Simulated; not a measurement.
# NaOC2H4Hf2, a composed functional: a self-consistent calculation at fixed positions

Program: an electronic-structure code (development build), plane waves with its own PAW datasets. The cell is a stack of two films. It was generated, and needn't be a real material.

## Input

Lengths are in Å, energies in eV and positions fractional. Keys for the starting density, mixing and convergence are left out.

```yaml
crystal:
  lattice:
    - [3.454755, -0.027394, -0.001609]
    - [-1.65189, 3.059204, -0.024627]
    - [-0.005275, -0.09442, 11.266419]
  atoms:
    - { symbol: Na, position: [0.622789, 0.116819, 0.40579] }
    - { symbol: O, position: [0.284528, 0.453927, 0.282114] }
    - { symbol: C, position: [0.274626, 0.438617, 0.179046] }
    - { symbol: C, position: [0.276704, 0.440826, 0.064945] }
    - { symbol: H, position: [0.897575, 0.246108, 0.545532] }
    - { symbol: H, position: [0.486494, 0.611473, 0.781705] }
    - { symbol: H, position: [0.2005, 0.938653, 0.663344] }
    - { symbol: H, position: [0.796014, 0.310996, 0.891832] }
    - { symbol: Hf, position: [0.532327, 0.575212, 0.605061] }
    - { symbol: Hf, position: [0.164838, 0.976236, 0.836536] }
kpoints:
  mp_grid: { grid: [6, 6, 2], shift: [0.0, 0.0, 0.5] }
magnetization:
  spin_polarized: false
scf:
  occupations: { method: cold, width: 0.0259 }
  lower_state_search: "off"
hamiltonian:
  pseudopotentials: { kind: paw }
  xc: { exchange: rpbe, correlation: pbe }
basis:
  ecutwfc: 420
```

## Result

- Free energy: -34090.6898 eV per cell, -3409.0690 eV per atom (its zero depends on the PAW datasets)
- Energy extrapolated to zero smearing: -34090.6898 eV per cell
- Valence electrons: 79
- k-points at the start of the run: 36
- Spin: not polarised

Electrons near each atom are the smooth valence density's integral over a sphere (radii in Å: Na 1.40, O 0.95, C 1.06, H 0.66, Hf 1.40). The spheres may overlap, only waves up to 11 Å⁻¹ are summed, and the values aren't ionic charges.

| Atom | Electrons |
|---|---|
| Na 1 | 8.53 |
| O 2 | 6.10 |
| C 3 | 5.41 |
| C 4 | 3.97 |
| H 5 | 0.72 |
| H 6 | 0.73 |
| H 7 | 0.73 |
| H 8 | 0.69 |
| Hf 9 | 24.03 |
| Hf 10 | 23.85 |

Long-wave Fourier components of the smooth valence density, as its integral over the cell times exp(-iG·r), in electrons:

| h k l | d, Å | Re | Im |
|---|---|---|---|
| 0 0 1 | 11.265 | -10.5 | 23.9 |
| 0 0 2 | 5.633 | -6.87 | 2.25 |
| 0 0 3 | 3.755 | -9.60 | 14.6 |
| 0 1 0 | 3.046 | -2.03 | 2.32 |
| 1 0 0 | 3.027 | -14.4 | -15.3 |
| 1 -1 0 | 2.983 | 20.2 | -3.11 |
| 0 1 -1 | 2.953 | 25.7 | -11.0 |
| 1 0 -1 | 2.930 | 14.6 | -16.7 |
| 0 1 1 | 2.928 | 2.33 | 6.97 |
| 1 0 1 | 2.917 | 26.6 | -14.7 |
| 1 -1 1 | 2.889 | 13.8 | 5.30 |
| 1 -1 -1 | 2.878 | -19.8 | -25.6 |
| 0 0 4 | 2.816 | -26.5 | -20.9 |
| 0 1 -2 | 2.698 | -14.1 | -33.6 |

This state isn't known to be the ground state.
